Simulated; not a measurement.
# MnF3K, r2SCAN with spin-orbit coupling: a self-consistent calculation at fixed positions

Program: an electronic-structure code (development build), plane waves with its own PAW datasets. The cell is strained, with displaced atoms. It was generated, and needn't be a real material.

## Input

Lengths are in Å, energies in eV and positions fractional. Keys for the starting density, mixing and convergence are left out.

```yaml
crystal:
  lattice:
    - [4.255743, 0.021771, -0.038483]
    - [0.021771, 4.260785, -0.058974]
    - [-0.038483, -0.058974, 4.152911]
  atoms:
    - { symbol: Mn, position: [0.530704, 0.483697, 0.493548], spin: 4.5, spin_axis: [-0.00927, -0.0142, 0.99986] }
    - { symbol: F, position: [0.964148, 0.545228, 0.499802] }
    - { symbol: F, position: [0.48626, 0.02326, 0.46776] }
    - { symbol: F, position: [0.539001, 0.488902, 0.947581] }
    - { symbol: K, position: [0.995738, 0.016774, 0.992312] }
kpoints:
  mp_grid: { grid: [4, 4, 4], shift: [0.0, 0.5, 0.5] }
magnetization:
  noncollinear: true
  spin_orbit: true
scf:
  occupations: { method: gaussian, width: 0.011 }
hamiltonian:
  pseudopotentials: { kind: paw_fr }
  xc: r2scan
basis:
  ecutwfc: 500
```

## Result

- Free energy: -7879.6127 eV per cell, -1575.9225 eV per atom (its zero depends on the PAW datasets)
- Energy extrapolated to zero smearing: -7879.6127 eV per cell
- Valence electrons: 45
- k-points at the start of the run: 64
- Spin: spinor wavefunctions
- Total spin moment of the cell: about (-0.1, -0.1, 5.0) μB

Electrons near each atom are the smooth valence density's integral over a sphere (radii in Å: Mn 1.40, F 0.96, K 1.40). The spheres may overlap, only waves up to 11 Å⁻¹ are summed, and the values aren't ionic charges. The spin moments are the program's own, under a smooth weight round each atom that overlaps its neighbours', so an atom can show some of a neighbour's spin and they needn't add up to the total.

| Atom | Electrons | Spin moment (x, y, z), μB |
|---|---|---|
| Mn 1 | 14.61 | -0.04, -0.06, 4.30 |
| F 2 | 6.77 | 0.00, -0.01, 0.40 |
| F 3 | 6.75 | 0.00, -0.01, 0.32 |
| F 4 | 6.78 | 0.00, -0.01, 0.41 |
| K 5 | 7.81 | 0.00, 0.00, 0.00 |

Long-wave Fourier components of the smooth valence density, as its integral over the cell times exp(-iG·r), in electrons:

| h k l | d, Å | Re | Im |
|---|---|---|---|
| 0 1 0 | 4.259 | -11.7 | -1.50 |
| 1 0 0 | 4.255 | -11.7 | 4.90 |
| 0 0 1 | 4.151 | -12.1 | 0.58 |
| 1 1 0 | 3.025 | 9.75 | -1.64 |
| 0 1 -1 | 3.015 | 10.1 | 1.64 |
| 1 0 -1 | 2.999 | 10.5 | -1.36 |
| 1 -1 0 | 2.996 | 9.91 | -8.07 |
| 1 0 1 | 2.945 | 9.50 | -1.31 |
| 0 1 1 | 2.932 | 9.77 | -2.81 |
| 1 1 -1 | 2.484 | 8.94 | -3.28 |
| 1 -1 1 | 2.437 | 8.62 | 7.50 |
| 1 -1 -1 | 2.421 | 8.32 | 2.92 |
| 1 1 1 | 2.408 | 9.25 | 1.47 |
| 0 2 0 | 2.130 | 23.2 | -1.98 |

This state isn't known to be the ground state.
